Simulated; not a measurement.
# ThSe, a composed functional: a self-consistent calculation at fixed positions

Program: an electronic-structure code (development build), plane waves with its own PAW datasets. The cell is a known structure type with other elements put in, at an estimated volume, with no exact symmetry. It was generated, and needn't be a real material.

## Input

Lengths are in Å, energies in eV and positions fractional. Keys for the starting density, mixing and convergence are left out.

```yaml
crystal:
  lattice:
    - [0.07957981, 2.98758324, 2.93819817]
    - [3.15107436, -0.03188242, 3.0496604]
    - [3.15235684, 3.10032796, -0.03316491]
  atoms:
    - { symbol: Th, position: [0.992037, 0.015798, 0.012862] }
    - { symbol: Se, position: [0.51959, 0.495549, 0.490887] }
kpoints:
  mp_grid: { grid: [5, 5, 5], shift: [0.0, 0.0, 0.5] }
magnetization:
  spin_polarized: false
scf:
  occupations: { method: fermi_dirac }
  lower_state_search: "off"
hamiltonian:
  pseudopotentials: { kind: paw }
  xc: { exchange: { rpw86: 0.57, slater: 0.43 }, correlation: pbe }
basis:
  ecutwfc: 420
```

## Result

- Free energy: -18525.5763 eV per cell, -9262.7881 eV per atom (its zero depends on the PAW datasets)
- Energy extrapolated to zero smearing: -18525.5453 eV per cell
- Valence electrons: 28
- k-points at the start of the run: 63
- Spin: not polarised

Electrons near each atom are the smooth valence density's integral over a sphere (radii in Å: Th 1.40, Se 1.40). The spheres may overlap, only waves up to 11 Å⁻¹ are summed, and the values aren't ionic charges.

| Atom | Electrons |
|---|---|
| Th 1 | 8.51 |
| Se 2 | 15.18 |

Long-wave Fourier components of the smooth valence density, as the integral over the cell of the density times exp(-iG·r), in electrons:

| h k l | d, Å | Re | Im |
|---|---|---|---|
| 0 0 1 | 3.589 | -6.88 | -1.12 |
| 0 1 0 | 3.589 | -6.89 | -0.87 |
| 1 1 1 | 3.535 | -6.94 | -0.21 |
| 1 0 0 | 3.416 | -6.89 | 1.70 |
| 0 1 1 | 3.110 | 15.1 | 0.21 |
| 1 0 1 | 3.056 | 14.9 | -0.84 |
| 1 1 0 | 3.007 | 14.6 | -1.22 |
| 1 1 2 | 2.210 | 10.2 | -0.17 |
| 0 1 -1 | 2.197 | 10.1 | -0.28 |
| 1 2 1 | 2.191 | 10.1 | -0.44 |
| 1 -1 0 | 2.151 | 9.75 | -1.04 |
| 1 0 -1 | 2.134 | 9.59 | -1.31 |
| 2 1 1 | 2.094 | 9.36 | -1.41 |
| 1 2 2 | 1.886 | -6.55 | -0.56 |

This state isn't known to be the ground state.
